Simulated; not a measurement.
# Li2MnPd2, a composed functional: a self-consistent calculation at fixed positions

Program: an electronic-structure code (development build), plane waves with its own PAW datasets. The cell is a known structure type with other elements put in, at an estimated volume. It was generated, and needn't be a real material.

## Input

Lengths are in Å, energies in eV and positions fractional. Keys for the starting density, mixing and convergence are left out.

```yaml
crystal:
  lattice:
    - [1.72825058, 2.99341537, 0.0]
    - [-1.72825058, 2.99341537, 0.0]
    - [0.0, 0.0, 5.73703351]
  atoms:
    - { symbol: Li, position: [0.6667, 0.6666, 0.391], spin: 0.0 }
    - { symbol: Li, position: [0.3333, 0.3334, 0.609], spin: 0.0 }
    - { symbol: Mn, position: [0.0, 0.0, 0.0], spin: 4.5 }
    - { symbol: Pd, position: [0.3333, 0.3334, 0.249], spin: 1.0 }
    - { symbol: Pd, position: [0.6667, 0.6666, 0.751], spin: 1.0 }
kpoints:
  mp_grid: { grid: [4, 4, 2], shift: [0, 0, 0] }
magnetization:
  spin_polarized: true
scf:
  occupations: { method: fermi_dirac }
hamiltonian:
  pseudopotentials: { kind: paw }
  xc:
    exchange: pbe
    correlation: pbe
    exx: { coeff: 0.34, omega: 0.183 }
basis:
  ecutwfc: 420
```

## Result

The hybrid ran on the mesh above. Its free energy and density were then corrected to a 6×6×3 mesh, by adding the change that a PBE run showed between the two meshes.

- Free energy: -18258.2090 eV per cell, -3651.6418 eV per atom (its zero depends on the PAW datasets)
- Valence electrons: 57
- k-points at the start of the run: 14
- Spin: collinear
- Total spin moment of the cell: about 4.9 μB

Electrons near each atom are the smooth valence density's integral over a sphere (radii in Å: Li 1.40, Mn 1.40, Pd 1.40). The spheres may overlap, only waves up to 11 Å⁻¹ are summed, and the values aren't ionic charges. The spin moments are the program's own, from other spheres that don't overlap.

| Atom | Electrons | Spin moment, μB |
|---|---|---|
| Li 1 | 4.60 | 0.00 |
| Li 2 | 4.60 | 0.00 |
| Mn 3 | 14.54 | 4.22 |
| Pd 4 | 17.74 | 0.12 |
| Pd 5 | 17.74 | 0.12 |

Long-wave Fourier components of the smooth valence density, as its integral over the cell times exp(-iG·r), in electrons:

| h k l | d, Å | Re | Im |
|---|---|---|---|
| 0 0 1 | 5.737 | 9.55 | 0.00 |
| 0 1 0 | 2.993 | -3.25 | 0.00 |
| 1 0 0 | 2.993 | -3.23 | 0.00 |
| 1 1 0 | 2.993 | -3.23 | 0.00 |
| 0 0 2 | 2.869 | -11.9 | 0.00 |
| 0 1 1 | 2.654 | -5.50 | 0.00 |
| 0 1 -1 | 2.654 | 27.1 | 0.00 |
| 1 0 1 | 2.654 | -5.51 | 0.00 |
| 1 0 -1 | 2.654 | 27.1 | 0.00 |
| 1 1 1 | 2.654 | 27.1 | 0.00 |
| 1 1 -1 | 2.654 | -5.51 | 0.00 |
| 0 1 2 | 2.071 | 12.7 | 0.00 |
| 0 1 -2 | 2.071 | 18.0 | 0.00 |
| 1 0 2 | 2.071 | 12.6 | 0.00 |

This state isn't known to be the ground state.
